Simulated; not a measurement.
# Ba2Zn2S2O2, PBE: a self-consistent calculation at fixed positions

Program: an electronic-structure code (development build), plane waves with its own PAW datasets. The cell is strained, with displaced atoms. It was generated, and needn't be a real material.

## Input

Lengths are in Å, energies in eV and positions fractional. Keys for the starting density, mixing and convergence are left out.

```yaml
crystal:
  lattice:
    - [3.921105, 0.015561, -0.024779]
    - [1.935308, -6.30904, 0.027853]
    - [0.038261, 0.038304, -6.139334]
  atoms:
    - { symbol: Ba, position: [0.393321, 0.212512, 0.763828] }
    - { symbol: Ba, position: [0.630271, 0.780529, 0.243428] }
    - { symbol: Zn, position: [0.117195, 0.79194, 0.742686] }
    - { symbol: Zn, position: [0.882706, 0.188856, 0.234566] }
    - { symbol: S, position: [0.711024, 0.612587, 0.737263] }
    - { symbol: S, position: [0.308226, 0.377005, 0.26041] }
    - { symbol: O, position: [0.013394, 0.004177, 0.005101] }
    - { symbol: O, position: [0.003896, 0.989897, 0.490189] }
kpoints:
  mp_grid: { grid: [5, 3, 3], shift: [0.0, 0.5, 0.0] }
magnetization:
  spin_polarized: false
scf:
  occupations: { method: gaussian, width: 0.2995 }
  lower_state_search: "off"
hamiltonian:
  pseudopotentials: { kind: paw }
  xc: pbe
basis:
  ecutwfc: 420
```

## Result

- Free energy: -21485.2217 eV per cell, -2685.6527 eV per atom (its zero depends on the PAW datasets)
- Energy extrapolated to zero smearing: -21485.2217 eV per cell
- Valence electrons: 68
- k-points at the start of the run: 23
- Spin: not polarised

Electrons near each atom are the smooth valence density's integral over a sphere (radii in Å: Ba 1.40, Zn 1.40, S 1.32, O 0.95). The spheres may overlap, only waves up to 11 Å⁻¹ are summed, and the values aren't ionic charges.

| Atom | Electrons |
|---|---|
| Ba 1 | 7.39 |
| Ba 2 | 7.40 |
| Zn 3 | 11.66 |
| Zn 4 | 12.00 |
| S 5 | 5.47 |
| S 6 | 5.45 |
| O 7 | 5.69 |
| O 8 | 5.64 |

Long-wave Fourier components of the smooth valence density, as the integral over the cell of the density times exp(-iG·r), in electrons:

| h k l | d, Å | Re | Im |
|---|---|---|---|
| 0 1 0 | 6.316 | 14.0 | 0.44 |
| 0 0 1 | 6.139 | 0.74 | -0.56 |
| 0 1 -1 | 4.430 | 13.9 | -0.55 |
| 0 1 1 | 4.375 | -12.2 | -3.63 |
| 1 0 0 | 3.753 | 14.7 | 0.12 |
| 1 1 0 | 3.736 | 15.4 | 1.13 |
| 1 0 1 | 3.224 | 11.2 | -0.02 |
| 1 1 1 | 3.203 | -7.24 | -1.98 |
| 1 1 -1 | 3.180 | 7.58 | -0.29 |
| 1 0 -1 | 3.180 | -11.0 | 0.83 |
| 0 2 0 | 3.158 | -10.6 | -1.57 |
| 0 0 2 | 3.069 | -20.1 | -1.90 |
| 1 -1 0 | 2.881 | 9.79 | -0.97 |
| 1 2 0 | 2.858 | 12.7 | -0.57 |

This state isn't known to be the ground state.
